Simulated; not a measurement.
# RbFeF3, r2SCAN0: a self-consistent calculation at fixed positions

Program: an electronic-structure code (development build), plane waves with its own PAW datasets. The cell is a known structure type with other elements put in, at an estimated volume. It was generated, and needn't be a real material.

## Input

Lengths are in Å, energies in eV and positions fractional. Keys for the starting density, mixing and convergence are left out.

```yaml
crystal:
  lattice:
    - [4.01122361, 0.0, 0.0]
    - [0.0, 4.01122361, 0.0]
    - [0.0, 0.0, 4.01122361]
  atoms:
    - { symbol: Rb, position: [0.5, 0.5, 0.5] }
    - { symbol: Fe, position: [0.0, 0.0, 0.0], spin: 4.0 }
    - { symbol: F, position: [0.5, 0.0, 0.0] }
    - { symbol: F, position: [0.0, 0.5, 0.0] }
    - { symbol: F, position: [0.0, 0.0, 0.5] }
kpoints:
  mp_grid: { grid: [5, 5, 5], shift: [0, 0, 0] }
magnetization:
  spin_polarized: true
scf:
  occupations: { method: fermi_dirac }
hamiltonian:
  pseudopotentials: { kind: paw }
  xc: r2scan0
basis:
  ecutwfc: 500
```

## Result

- Free energy: -10195.1682 eV per cell, -2039.0336 eV per atom (its zero depends on the PAW datasets)
- Energy extrapolated to zero smearing: -10195.1682 eV per cell
- Valence electrons: 46
- k-points at the start of the run: 10
- Spin: collinear
- Total spin moment of the cell: about 4.0 μB

Electrons near each atom are the smooth valence density's integral over a sphere (radii in Å: Rb 1.40, Fe 1.40, F 0.96). The spheres may overlap, only waves up to 11 Å⁻¹ are summed, and the values aren't ionic charges. The spin moments are the program's own, from other spheres that don't overlap.

| Atom | Electrons | Spin moment, μB |
|---|---|---|
| Rb 1 | 7.50 | 0.00 |
| Fe 2 | 15.72 | 3.49 |
| F 3 | 6.82 | 0.07 |
| F 4 | 6.82 | 0.07 |
| F 5 | 6.82 | 0.06 |

Long-wave Fourier components of the smooth valence density, as its integral over the cell times exp(-iG·r), in electrons:

| h k l | d, Å | Re | Im |
|---|---|---|---|
| 0 0 1 | 4.011 | 13.3 | 0.00 |
| 0 1 0 | 4.011 | 13.4 | 0.00 |
| 1 0 0 | 4.011 | 13.4 | 0.00 |
| 0 1 1 | 2.836 | 9.45 | 0.00 |
| 0 1 -1 | 2.836 | 9.45 | 0.00 |
| 1 0 1 | 2.836 | 9.45 | 0.00 |
| 1 0 -1 | 2.836 | 9.45 | 0.00 |
| 1 1 0 | 2.836 | 9.39 | 0.00 |
| 1 -1 0 | 2.836 | 9.60 | 0.00 |
| 1 1 1 | 2.316 | -7.08 | 0.00 |
| 1 1 -1 | 2.316 | -7.08 | 0.00 |
| 1 -1 1 | 2.316 | -6.95 | 0.00 |
| 1 -1 -1 | 2.316 | -6.95 | 0.00 |
| 0 0 2 | 2.006 | 22.4 | 0.00 |

This state isn't known to be the ground state. A hybrid can settle in a wrong state on a partly filled d or f shell, so these values are doubtful.
